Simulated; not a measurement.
# S2Ce2As2, r2SCANh: a self-consistent calculation at fixed positions

Program: an electronic-structure code (development build), plane waves with its own PAW datasets. The cell is a known structure type with other elements put in, then strained and with its atoms displaced. It was generated, and needn't be a real material.

## Input

Lengths are in Å, energies in eV and positions fractional. Keys for the starting density, mixing and convergence are left out.

```yaml
crystal:
  lattice:
    - [4.244588, 0.001461, 0.023923]
    - [0.001461, 4.256161, -0.000374]
    - [0.041625, -0.000651, 7.455622]
  atoms:
    - { symbol: S, position: [0.246032, 0.260861, 0.64328], spin: 0.0 }
    - { symbol: S, position: [0.745509, 0.761059, 0.344202], spin: 0.0 }
    - { symbol: Ce, position: [0.244061, 0.236523, 0.239893], spin: 1.0 }
    - { symbol: Ce, position: [0.741612, 0.78871, 0.772264], spin: -1.0 }
    - { symbol: As, position: [0.741631, 0.262579, 0.999095], spin: 0.0 }
    - { symbol: As, position: [0.217521, 0.741512, 0.00344], spin: 0.0 }
kpoints:
  mp_grid: { grid: [4, 4, 3], shift: [0, 0, 0] }
magnetization:
  spin_polarized: true
scf:
  occupations: { method: methfessel_paxton, width: 0.0524 }
hamiltonian:
  pseudopotentials: { kind: paw }
  xc: r2scanh
basis:
  ecutwfc: 500
```

## Result

- Free energy: -24725.2108 eV per cell, -4120.8685 eV per atom (its zero depends on the PAW datasets)
- Energy extrapolated to zero smearing: -24725.2108 eV per cell
- Valence electrons: 66
- k-points at the start of the run: 26
- Spin: collinear
- Total spin moment of the cell: about -0.1 μB

Electrons near each atom are the smooth valence density's integral over a sphere (radii in Å: S 1.32, Ce 1.40, As 1.40). The spheres may overlap, only waves up to 11 Å⁻¹ are summed, and the values aren't ionic charges. The spin moments are the program's own, from other spheres that don't overlap.

| Atom | Electrons | Spin moment, μB |
|---|---|---|
| S 1 | 5.25 | 0.00 |
| S 2 | 5.25 | -0.04 |
| Ce 3 | 9.32 | 0.39 |
| Ce 4 | 9.36 | -0.36 |
| As 5 | 14.34 | -0.02 |
| As 6 | 14.33 | -0.02 |

Long-wave Fourier components of the smooth valence density, as the integral over the cell of the density times exp(-iG·r), in electrons:

| h k l | d, Å | Re | Im |
|---|---|---|---|
| 0 0 1 | 7.455 | 23.6 | -0.54 |
| 0 1 0 | 4.256 | 0.75 | -0.17 |
| 1 0 0 | 4.244 | 1.69 | 0.23 |
| 0 0 2 | 3.728 | 8.71 | 0.39 |
| 1 0 1 | 3.706 | -4.93 | 0.49 |
| 0 1 -1 | 3.696 | 4.56 | 0.13 |
| 0 1 1 | 3.696 | -7.01 | 1.24 |
| 1 0 -1 | 3.671 | 8.19 | 1.34 |
| 1 1 0 | 3.006 | 5.74 | 2.86 |
| 1 -1 0 | 3.004 | -5.98 | -1.25 |
| 1 0 2 | 2.817 | -5.26 | -0.28 |
| 0 1 -2 | 2.804 | 3.07 | -0.68 |
| 0 1 2 | 2.804 | -8.15 | 0.46 |
| 1 1 1 | 2.796 | 19.7 | 2.22 |

This state isn't known to be the ground state. A hybrid can settle in a wrong state on a partly filled d or f shell, so these values are doubtful.
